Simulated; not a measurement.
# Pb6Y2, a composed functional: a self-consistent calculation at fixed positions

Program: an electronic-structure code (development build), plane waves with its own PAW datasets. The cell is a crystal's, with a point defect. It was generated, and needn't be a real material.

## Input

Lengths are in Å, energies in eV and positions fractional. Keys for the starting density, mixing and convergence are left out.

```yaml
crystal:
  lattice:
    - [9.633896, 0.137818, 0.167479]
    - [0.068909, 4.730504, 0.010068]
    - [0.083739, 0.010068, 4.999715]
  atoms:
    - { symbol: Pb, position: [0.002402, 0.485019, 0.498892] }
    - { symbol: Pb, position: [0.501968, 0.492931, 0.501989] }
    - { symbol: "Y", position: [0.258311, 0.005233, 0.482063] }
    - { symbol: Pb, position: [0.754758, 0.990382, 0.506916] }
    - { symbol: Pb, position: [0.245964, 0.493653, 0.997657] }
    - { symbol: Pb, position: [0.745008, 0.492442, 0.003838] }
    - { symbol: Pb, position: [0.997467, 0.995397, 0.996189] }
    - { symbol: "Y", position: [0.5013, 0.003983, 0.995049] }
kpoints:
  mp_grid: { grid: [2, 4, 4], shift: [0.5, 0.5, 0.5] }
magnetization:
  spin_polarized: false
scf:
  occupations: { method: fermi_dirac }
  lower_state_search: "off"
hamiltonian:
  pseudopotentials: { kind: paw }
  xc:
    exchange: { pbe: { weight: 1.0, kappa: 0.761, mu: 0.2603 } }
    correlation: pbesol
basis:
  ecutwfc: 420
```

## Result

- Free energy: -79692.0902 eV per cell, -9961.5113 eV per atom (its zero depends on the PAW datasets)
- Energy extrapolated to zero smearing: -79691.9802 eV per cell
- Valence electrons: 106
- k-points at the start of the run: 16
- Spin: not polarised

Electrons near each atom are the smooth valence density's integral over a sphere (radii in Å: Pb 1.40, Y 1.40). The spheres may overlap, only waves up to 11 Å⁻¹ are summed, and the values aren't ionic charges.

| Atom | Electrons |
|---|---|
| Pb 1 | 12.06 |
| Pb 2 | 12.12 |
| Y 3 | 8.86 |
| Pb 4 | 12.03 |
| Pb 5 | 12.11 |
| Pb 6 | 12.07 |
| Pb 7 | 12.03 |
| Y 8 | 8.87 |

Long-wave Fourier components of the smooth valence density, as its integral over the cell times exp(-iG·r), in electrons:

| h k l | d, Å | Re | Im |
|---|---|---|---|
| 1 0 0 | 9.627 | 2.75 | 3.23 |
| 0 0 1 | 4.997 | 0.05 | 0.03 |
| 2 0 0 | 4.813 | 0.08 | -0.10 |
| 0 1 0 | 4.729 | -5.68 | -1.91 |
| 1 0 1 | 4.498 | 1.92 | -2.72 |
| 1 0 -1 | 4.375 | 3.71 | -2.47 |
| 1 1 0 | 4.294 | 1.99 | 3.03 |
| 1 -1 0 | 4.197 | 3.55 | 2.99 |
| 2 0 1 | 3.527 | -5.26 | -0.65 |
| 0 1 1 | 3.441 | -0.02 | 0.33 |
| 0 1 -1 | 3.429 | 0.08 | 0.12 |
| 2 1 0 | 3.423 | -0.03 | 2.11 |
| 2 0 -1 | 3.409 | -5.35 | -2.27 |
| 2 -1 0 | 3.326 | 0.17 | 3.33 |

This state isn't known to be the ground state.
